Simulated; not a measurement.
# Co7Mo6, a composed functional: a self-consistent calculation at fixed positions

Program: an electronic-structure code (development build), plane waves with its own PAW datasets. The cell is a slab in vacuum. It was generated, and needn't be a real material.

## Input

Lengths are in Å, energies in eV and positions fractional. Keys for the starting density, mixing and convergence are left out.

```yaml
crystal:
  lattice:
    - [4.611645, 0.0, 0.0]
    - [0.207308, 9.991634, 0.0]
    - [0.0, 0.0, 19.52097386]
  atoms:
    - { symbol: Co, position: [0.772845, 0.411601, 0.54989444] }
    - { symbol: Co, position: [0.306564, 0.427463, 0.55945312] }
    - { symbol: Co, position: [0.576987, 0.320074, 0.46453768] }
    - { symbol: Co, position: [0.259758, 0.832574, 0.4354291] }
    - { symbol: Co, position: [0.743526, 0.798981, 0.44326076] }
    - { symbol: Co, position: [0.032258, 0.929503, 0.52739027] }
    - { symbol: Mo, position: [0.111094, 0.655208, 0.52492548] }
    - { symbol: Mo, position: [0.515949, 0.590229, 0.45868686] }
    - { symbol: Co, position: [0.557684, 0.211894, 0.5645709] }
    - { symbol: Mo, position: [0.562805, 0.843424, 0.54753087] }
    - { symbol: Mo, position: [0.104493, 0.399064, 0.43928799] }
    - { symbol: Mo, position: [0.508917, 0.050702, 0.47249349] }
    - { symbol: Mo, position: [0.014283, 0.178265, 0.5058097] }
kpoints:
  mp_grid: { grid: [4, 2, 1], shift: [0.0, 0.0, 0.0] }
magnetization:
  spin_polarized: false
scf:
  occupations: { method: fermi_dirac }
  lower_state_search: "off"
hamiltonian:
  pseudopotentials: { kind: paw }
  xc: { exchange: { rpw86: 0.52, pbe: 0.48 }, correlation: vwn5 }
efield:
  axis: 3
  dipole_correction: true
  amplitude: 0.093
basis:
  ecutwfc: 420
```

## Result

- Free energy: -66317.1107 eV per cell, -5101.3162 eV per atom (its zero depends on the PAW datasets)
- Energy extrapolated to zero smearing: -66316.7125 eV per cell
- Valence electrons: 203
- k-points at the start of the run: 6
- Spin: not polarised

Electrons near each atom are the smooth valence density's integral over a sphere (radii in Å: Co 1.39, Mo 1.40). The spheres may overlap, only waves up to 11 Å⁻¹ are summed, and the values aren't ionic charges.

| Atom | Electrons |
|---|---|
| Co 1 | 17.11 |
| Co 2 | 16.90 |
| Co 3 | 17.29 |
| Co 4 | 16.85 |
| Co 5 | 17.13 |
| Co 6 | 16.94 |
| Mo 7 | 12.74 |
| Mo 8 | 12.79 |
| Co 9 | 16.90 |
| Mo 10 | 12.81 |
| Mo 11 | 12.68 |
| Mo 12 | 12.72 |
| Mo 13 | 12.76 |

Long-wave Fourier components of the smooth valence density, as its integral over the cell times exp(-iG·r), in electrons:

| h k l | d, Å | Re | Im |
|---|---|---|---|
| 0 0 1 | 19.521 | -192 | 0.27 |
| 0 1 0 | 9.992 | -7.42 | -4.66 |
| 0 0 2 | 9.761 | 160 | -0.84 |
| 0 1 1 | 8.894 | 18.3 | 1.27 |
| 0 1 -1 | 8.894 | -5.72 | 7.80 |
| 0 1 2 | 6.982 | -24.4 | 1.71 |
| 0 1 -2 | 6.982 | 18.2 | -10.1 |
| 0 0 3 | 6.507 | -116 | 1.83 |
| 0 1 3 | 5.453 | 24.6 | -3.72 |
| 0 1 -3 | 5.453 | -27.2 | 11.2 |
| 0 2 0 | 4.996 | -15.9 | 48.7 |
| 0 0 4 | 4.880 | 66.3 | -3.05 |
| 0 2 1 | 4.840 | 16.5 | -39.6 |
| 0 2 -1 | 4.840 | 12.4 | -50.2 |

This state isn't known to be the ground state.
